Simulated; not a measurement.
# B2Ba, PBE: a self-consistent calculation at fixed positions

Program: an electronic-structure code (development build), plane waves with its own PAW datasets. The cell is a known structure type with other elements put in, then strained and with its atoms displaced. It was generated, and needn't be a real material.

## Input

Lengths are in Å, energies in eV and positions fractional. Keys for the starting density, mixing and convergence are left out.

```yaml
crystal:
  lattice:
    - [2.055533, 3.470287, -0.029076]
    - [-2.007691, 3.442666, -0.019972]
    - [-0.010017, -0.031156, 4.46987]
  atoms:
    - { symbol: B, position: [0.302873, 0.313924, 0.491263] }
    - { symbol: B, position: [0.655349, 0.70957, 0.504872] }
    - { symbol: Ba, position: [0.030485, 0.045135, 0.976601] }
kpoints:
  mp_grid: { grid: [5, 5, 4], shift: [0.5, 0.0, 0.0] }
magnetization:
  spin_polarized: false
scf:
  occupations: { method: fermi_dirac }
  lower_state_search: "off"
hamiltonian:
  pseudopotentials: { kind: paw }
  xc: pbe
basis:
  ecutwfc: 420
```

## Result

- Free energy: -6258.4939 eV per cell, -2086.1646 eV per atom (its zero depends on the PAW datasets)
- Energy extrapolated to zero smearing: -6258.4700 eV per cell
- Valence electrons: 16
- k-points at the start of the run: 51
- Spin: not polarised

Electrons near each atom are the smooth valence density's integral over a sphere (radii in Å: B 1.15, Ba 1.40). The spheres may overlap, only waves up to 11 Å⁻¹ are summed, and the values aren't ionic charges.

| Atom | Electrons |
|---|---|
| B 1 | 2.29 |
| B 2 | 2.27 |
| Ba 3 | 7.42 |

Long-wave Fourier components of the smooth valence density, as its integral over the cell times exp(-iG·r), in electrons:

| h k l | d, Å | Re | Im |
|---|---|---|---|
| 0 0 1 | 4.470 | 1.54 | 0.82 |
| 1 0 0 | 3.524 | 2.86 | -1.05 |
| 0 1 0 | 3.482 | 3.16 | -1.15 |
| 1 1 0 | 3.456 | 1.56 | -2.12 |
| 1 0 -1 | 2.782 | 3.91 | -0.82 |
| 1 1 -1 | 2.753 | 3.81 | -1.58 |
| 1 0 1 | 2.753 | 3.78 | 0.01 |
| 0 1 -1 | 2.751 | 3.47 | -1.25 |
| 0 1 1 | 2.742 | 3.47 | -0.43 |
| 1 1 1 | 2.716 | 4.20 | -0.78 |
| 0 0 2 | 2.235 | 2.55 | 0.45 |
| 1 -1 0 | 2.031 | 1.68 | 0.23 |
| 2 1 0 | 2.016 | 1.51 | -0.45 |
| 1 2 0 | 1.992 | 1.27 | -0.63 |

This state isn't known to be the ground state.
